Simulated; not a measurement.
# Pr2Fe2Si4, r2SCAN +U: a self-consistent calculation at fixed positions

Program: an electronic-structure code (development build), plane waves with its own PAW datasets. The cell is strained, with displaced atoms. It was generated, and needn't be a real material.

## Input

Lengths are in Å, energies in eV and positions fractional. Keys for the starting density, mixing and convergence are left out.

```yaml
crystal:
  lattice:
    - [4.04213, -0.048724, 0.000141]
    - [2.122243, -8.647705, 0.046084]
    - [-0.000138, 0.021689, -3.954018]
  atoms:
    - { symbol: Pr, position: [0.080286, 0.787348, 0.649125], spin: 2.0 }
    - { symbol: Pr, position: [0.889536, 0.166342, 0.190138], spin: -2.0 }
    - { symbol: Fe, position: [0.721083, 0.493771, 0.668823], spin: 4.0 }
    - { symbol: Fe, position: [0.30643, 0.472883, 0.254211], spin: -4.0 }
    - { symbol: Si, position: [0.498537, 0.040974, 0.708713] }
    - { symbol: Si, position: [0.532442, 0.919339, 0.314015] }
    - { symbol: Si, position: [0.328488, 0.350846, 0.807668] }
    - { symbol: Si, position: [0.713143, 0.631288, 0.22355] }
kpoints:
  mp_grid: { grid: [5, 2, 5], shift: [0.0, 0.5, 0.5] }
magnetization:
  spin_polarized: true
scf:
  occupations: { method: fermi_dirac }
hamiltonian:
  pseudopotentials: { kind: paw }
  xc: r2scan
  hubbard:
    projectors: all-electron-ortho-atomic
    sites:
      - { species: Fe, l: d, u_eff: 5.61 }
      - { species: Pr, l: f, u_eff: 2.84 }
basis:
  ecutwfc: 500
```

## Result

- Free energy: -25419.5602 eV per cell, -3177.4450 eV per atom (its zero depends on the PAW datasets)
- Energy extrapolated to zero smearing: -25419.5213 eV per cell
- Valence electrons: 74
- k-points at the start of the run: 25
- Spin: collinear
- Total spin moment of the cell: about 0.2 μB

Electrons near each atom are the smooth valence density's integral over a sphere (radii in Å: Pr 1.40, Fe 1.40, Si 1.40). The spheres may overlap, only waves up to 11 Å⁻¹ are summed, and the values aren't ionic charges. The spin moments are the program's own, from other spheres that don't overlap.

| Atom | Electrons | Spin moment, μB |
|---|---|---|
| Pr 1 | 10.64 | 1.94 |
| Pr 2 | 10.52 | -1.99 |
| Fe 3 | 15.94 | 2.61 |
| Fe 4 | 16.06 | -2.46 |
| Si 5 | 4.00 | 0.01 |
| Si 6 | 4.15 | 0.00 |
| Si 7 | 3.89 | 0.04 |
| Si 8 | 3.82 | -0.01 |

Long-wave Fourier components of the smooth valence density, as its integral over the cell times exp(-iG·r), in electrons:

| h k l | d, Å | Re | Im |
|---|---|---|---|
| 0 1 0 | 8.621 | -19.8 | -1.39 |
| 0 2 0 | 4.311 | 16.8 | 2.84 |
| 1 1 0 | 3.956 | 12.0 | 3.26 |
| 0 0 1 | 3.954 | -8.83 | -2.67 |
| 1 0 0 | 3.914 | 0.47 | 2.38 |
| 0 1 -1 | 3.609 | 14.4 | -6.51 |
| 0 1 1 | 3.579 | -4.04 | -6.64 |
| 1 2 0 | 3.344 | -5.22 | -1.82 |
| 1 -1 0 | 3.269 | 5.27 | -1.29 |
| 0 2 -1 | 2.930 | -0.69 | -1.70 |
| 0 2 1 | 2.898 | -8.39 | -5.69 |
| 0 3 0 | 2.874 | -26.8 | -10.2 |
| 1 1 -1 | 2.800 | -14.8 | 3.85 |
| 1 1 1 | 2.793 | 12.7 | 0.98 |

This state isn't known to be the ground state. An open f shell has many self-consistent states, and a run often ends in a higher one.
